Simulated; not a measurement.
# O6ZnV2, r2SCAN +U: a self-consistent calculation at fixed positions

Program: an electronic-structure code (development build), plane waves with its own PAW datasets. The cell matches entry 1534159 of the Crystallography Open Database, at 0.972 times its volume per atom.

## Input

Lengths are in Å, energies in eV and positions fractional. Keys for the starting density, mixing and convergence are left out.

```yaml
crystal:
  lattice:
    - [4.57794885, 1.74657516, 0.0]
    - [4.57794885, -1.74657516, 0.0]
    - [2.39222347, 0.0, -6.05749516]
  atoms:
    - { symbol: O, position: [0.995, 0.945, 0.716] }
    - { symbol: O, position: [0.055, 0.005, 0.284] }
    - { symbol: O, position: [0.703, 0.681, 0.432] }
    - { symbol: O, position: [0.319, 0.297, 0.568] }
    - { symbol: O, position: [0.703, 0.601, 0.891] }
    - { symbol: O, position: [0.399, 0.297, 0.109] }
    - { symbol: Zn, position: [0.0, 0.0, 0.0] }
    - { symbol: V, position: [0.826, 0.792, 0.653] }
    - { symbol: V, position: [0.208, 0.174, 0.347] }
kpoints:
  mp_grid: { grid: [6, 6, 3], shift: [0.5, 0.5, 0.5] }
magnetization:
  spin_polarized: true
scf:
  occupations: { method: fermi_dirac, width: 0.122 }
hamiltonian:
  pseudopotentials: { kind: paw }
  xc: r2scan
  hubbard:
    projectors: all-electron-ortho-atomic
    sites: [{ species: V, l: d, u_eff: 4.04 }]
basis:
  ecutwfc: 500
```

## Result

- Free energy: -12567.8438 eV per cell, -1396.4271 eV per atom (its zero depends on the PAW datasets)
- Energy extrapolated to zero smearing: -12567.8438 eV per cell
- Valence electrons: 74
- k-points at the start of the run: 33
- Spin: collinear, with every site's spin moment under 0.01 μB

Electrons near each atom are the smooth valence density's integral over a sphere (radii in Å: O 0.95, Zn 1.40, V 1.40). The spheres may overlap, only waves up to 11 Å⁻¹ are summed, and the values aren't ionic charges.

| Atom | Electrons |
|---|---|
| O 1 | 5.78 |
| O 2 | 5.78 |
| O 3 | 5.85 |
| O 4 | 5.85 |
| O 5 | 5.75 |
| O 6 | 5.75 |
| Zn 7 | 11.55 |
| V 8 | 14.36 |
| V 9 | 14.36 |

Long-wave Fourier components of the smooth valence density, as the integral over the cell of the density times exp(-iG·r), in electrons:

| h k l | d, Å | Re | Im |
|---|---|---|---|
| 0 0 1 | 6.058 | -6.02 | 0.00 |
| 1 1 1 | 4.306 | 9.00 | 0.00 |
| 1 1 0 | 4.258 | -6.35 | 0.00 |
| 0 1 0 | 3.232 | 15.3 | 0.15 |
| 1 0 0 | 3.232 | 15.3 | -0.15 |
| 1 1 2 | 3.054 | 24.5 | 0.00 |
| 0 1 1 | 3.032 | -12.6 | -4.56 |
| 1 0 1 | 3.032 | -12.6 | 4.56 |
| 0 0 2 | 3.029 | 2.23 | 0.00 |
| 1 1 -1 | 3.003 | 26.5 | 0.00 |
| 0 1 -1 | 2.699 | 16.1 | 1.05 |
| 1 0 -1 | 2.699 | 16.1 | -1.05 |
| 0 1 2 | 2.382 | -2.17 | -2.52 |
| 1 0 2 | 2.382 | -2.17 | 2.52 |

This state isn't known to be the ground state.
